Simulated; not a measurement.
# K3Cd2Sb4, a composed functional: a self-consistent calculation at fixed positions

Program: an electronic-structure code (development build), plane waves with its own PAW datasets. The cell is a known structure type with other elements put in, at an estimated volume. It was generated, and needn't be a real material.

## Input

Lengths are in Å, energies in eV and positions fractional. Keys for the starting density, mixing and convergence are left out.

```yaml
crystal:
  lattice:
    - [0.0, 4.832957, 0.0]
    - [8.854266, -2.416479, 0.0]
    - [2.884335, 0.0, -7.062919]
  atoms:
    - { symbol: K, position: [0.14194, 0.28388, 0.40969] }
    - { symbol: K, position: [0.85806, 0.71612, 0.59031] }
    - { symbol: K, position: [0.0, 0.0, 0.0] }
    - { symbol: Cd, position: [0.33167, 0.66334, 0.97174] }
    - { symbol: Cd, position: [0.66833, 0.33666, 0.02826] }
    - { symbol: Sb, position: [0.20771, 0.41542, 0.80346] }
    - { symbol: Sb, position: [0.79229, 0.58458, 0.19654] }
    - { symbol: Sb, position: [0.49775, 0.9955, 0.68486] }
    - { symbol: Sb, position: [0.50225, 0.0045, 0.31514] }
kpoints:
  mp_grid: { grid: [3, 1, 2], shift: [0, 0, 0] }
magnetization:
  spin_polarized: false
scf:
  occupations: { method: fermi_dirac }
hamiltonian:
  pseudopotentials: { kind: paw }
  xc:
    exchange: pbe
    correlation: pbe
    exx: { coeff: 0.187, omega: 0.201 }
basis:
  ecutwfc: 420
```

## Result

The hybrid ran on the mesh above. Its free energy and density were then corrected to a 4×3×3 mesh, by adding the change that a PBE run showed between the two meshes.

- Free energy: -47082.3751 eV per cell, -5231.3750 eV per atom (its zero depends on the PAW datasets)
- Valence electrons: 127
- k-points at the start of the run: 4
- Spin: not polarised

Electrons near each atom are the smooth valence density's integral over a sphere (radii in Å: K 1.40, Cd 1.40, Sb 1.40). The spheres may overlap, only waves up to 11 Å⁻¹ are summed, and the values aren't ionic charges.

| Atom | Electrons |
|---|---|
| K 1 | 7.85 |
| K 2 | 7.85 |
| K 3 | 7.87 |
| Cd 4 | 18.72 |
| Cd 5 | 18.72 |
| Sb 6 | 13.09 |
| Sb 7 | 13.09 |
| Sb 8 | 13.07 |
| Sb 9 | 13.07 |

Long-wave Fourier components of the smooth valence density, as its integral over the cell times exp(-iG·r), in electrons:

| h k l | d, Å | Re | Im |
|---|---|---|---|
| 0 1 0 | 8.197 | -11.1 | 0.00 |
| 0 0 1 | 7.063 | 29.0 | 0.00 |
| 0 1 1 | 6.762 | -27.8 | 0.00 |
| 1 0 0 | 4.636 | -18.4 | 0.00 |
| 1 -1 0 | 4.636 | -18.4 | 0.00 |
| 0 1 -1 | 4.565 | -22.3 | 0.00 |
| 0 2 1 | 4.325 | -15.7 | 0.00 |
| 0 2 0 | 4.098 | 12.7 | 0.00 |
| 1 0 1 | 4.081 | 15.0 | 0.00 |
| 1 -1 -1 | 4.081 | 15.0 | 0.00 |
| 0 1 2 | 3.808 | -1.53 | 0.00 |
| 1 0 -1 | 3.698 | -23.8 | 0.00 |
| 1 -1 1 | 3.698 | -23.8 | 0.00 |
| 1 1 0 | 3.620 | -9.42 | 0.00 |

This state isn't known to be the ground state.
